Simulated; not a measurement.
# Sn8Al8Sr12, revPBE: a self-consistent calculation at fixed positions

Program: an electronic-structure code (development build), plane waves with its own PAW datasets. The cell is a slab in vacuum. It was generated, and needn't be a real material.

## Input

Lengths are in Å, energies in eV and positions fractional. Keys for the starting density, mixing and convergence are left out.

```yaml
crystal:
  lattice:
    - [10.377219, 0.0, 0.0]
    - [-0.931892, -4.286068, 0.0]
    - [0.0, 0.0, 26.792622]
  atoms:
    - { symbol: Sn, position: [0.664179, 0.338997, 0.075102] }
    - { symbol: Sn, position: [0.563258, 0.277959, 0.259938] }
    - { symbol: Sn, position: [0.450525, 0.267349, 0.434917] }
    - { symbol: Sn, position: [0.336125, 0.222088, 0.603596] }
    - { symbol: Sn, position: [0.212333, 0.632917, 0.127386] }
    - { symbol: Sn, position: [0.093505, 0.550136, 0.306343] }
    - { symbol: Sn, position: [0.984413, 0.502621, 0.480013] }
    - { symbol: Sn, position: [0.872175, 0.48738, 0.662247] }
    - { symbol: Al, position: [0.834769, 0.970589, 0.093377] }
    - { symbol: Al, position: [0.712599, 0.821574, 0.271345] }
    - { symbol: Al, position: [0.591841, 0.810523, 0.450876] }
    - { symbol: Al, position: [0.484858, 0.802429, 0.623856] }
    - { symbol: Al, position: [0.062847, 0.054183, 0.128723] }
    - { symbol: Al, position: [0.942166, 0.996986, 0.294215] }
    - { symbol: Al, position: [0.837024, 0.955599, 0.474825] }
    - { symbol: Al, position: [0.751452, 0.866171, 0.648655] }
    - { symbol: Sr, position: [0.970869, 0.513922, 0.017295] }
    - { symbol: Sr, position: [0.874894, 0.433559, 0.193342] }
    - { symbol: Sr, position: [0.781067, 0.396898, 0.371313] }
    - { symbol: Sr, position: [0.685647, 0.334649, 0.545004] }
    - { symbol: Sr, position: [0.328477, 0.132238, 0.048101] }
    - { symbol: Sr, position: [0.222981, 0.114632, 0.222386] }
    - { symbol: Sr, position: [0.123205, 0.100214, 0.397082] }
    - { symbol: Sr, position: [0.014577, 0.037627, 0.581413] }
    - { symbol: Sr, position: [0.538206, 0.75593, 0.162761] }
    - { symbol: Sr, position: [0.430775, 0.739528, 0.338414] }
    - { symbol: Sr, position: [0.321076, 0.699978, 0.513511] }
    - { symbol: Sr, position: [0.219064, 0.646717, 0.690838] }
kpoints:
  mp_grid: { grid: [2, 4, 1], shift: [0.0, 0.0, 0.0] }
magnetization:
  spin_polarized: false
scf:
  occupations: { method: fermi_dirac }
  lower_state_search: "off"
hamiltonian:
  pseudopotentials: { kind: paw }
  xc: revpbe
basis:
  ecutwfc: 420
```

## Result

- Free energy: -95155.5205 eV per cell, -3398.4114 eV per atom (its zero depends on the PAW datasets)
- Energy extrapolated to zero smearing: -95155.3112 eV per cell
- Valence electrons: 256
- k-points at the start of the run: 6
- Spin: not polarised

Electrons near each atom are the smooth valence density's integral over a sphere (radii in Å: Sn 1.40, Al 1.40, Sr 1.40). The spheres may overlap, only waves up to 11 Å⁻¹ are summed, and the values aren't ionic charges.

| Atom | Electrons |
|---|---|
| Sn 1 | 12.27 |
| Sn 2 | 12.41 |
| Sn 3 | 12.43 |
| Sn 4 | 12.40 |
| Sn 5 | 12.44 |
| Sn 6 | 12.42 |
| Sn 7 | 12.41 |
| Sn 8 | 12.44 |
| Al 9 | 2.04 |
| Al 10 | 2.16 |
| Al 11 | 2.12 |
| Al 12 | 1.95 |
| Al 13 | 2.16 |
| Al 14 | 2.15 |
| Al 15 | 2.14 |
| Al 16 | 2.13 |
| Sr 17 | 7.97 |
| Sr 18 | 8.03 |
| Sr 19 | 8.02 |
| Sr 20 | 8.03 |
| Sr 21 | 8.00 |
| Sr 22 | 8.07 |
| Sr 23 | 8.05 |
| Sr 24 | 8.05 |
| Sr 25 | 8.03 |
| Sr 26 | 8.05 |
| Sr 27 | 8.07 |
| Sr 28 | 7.99 |

Long-wave Fourier components of the smooth valence density, as its integral over the cell times exp(-iG·r), in electrons:

| h k l | d, Å | Re | Im |
|---|---|---|---|
| 0 0 1 | 26.793 | -56.7 | -71.9 |
| 0 0 2 | 13.396 | 13.7 | -51.6 |
| 1 0 0 | 10.140 | 7.38 | -14.8 |
| 1 0 1 | 9.484 | -6.27 | 17.3 |
| 1 0 -1 | 9.484 | -1.02 | -4.58 |
| 0 0 3 | 8.931 | 13.1 | -6.61 |
| 1 0 2 | 8.085 | -1.75 | -1.44 |
| 1 0 -2 | 8.085 | 3.58 | 3.11 |
| 1 0 3 | 6.702 | 10.2 | 1.98 |
| 1 0 -3 | 6.702 | 10.9 | 0.62 |
| 0 0 4 | 6.698 | -11.8 | -7.68 |
| 1 0 4 | 5.589 | 3.53 | 14.2 |
| 1 0 -4 | 5.589 | 3.47 | -0.40 |
| 0 0 5 | 5.359 | -10.6 | -26.4 |

This state isn't known to be the ground state.
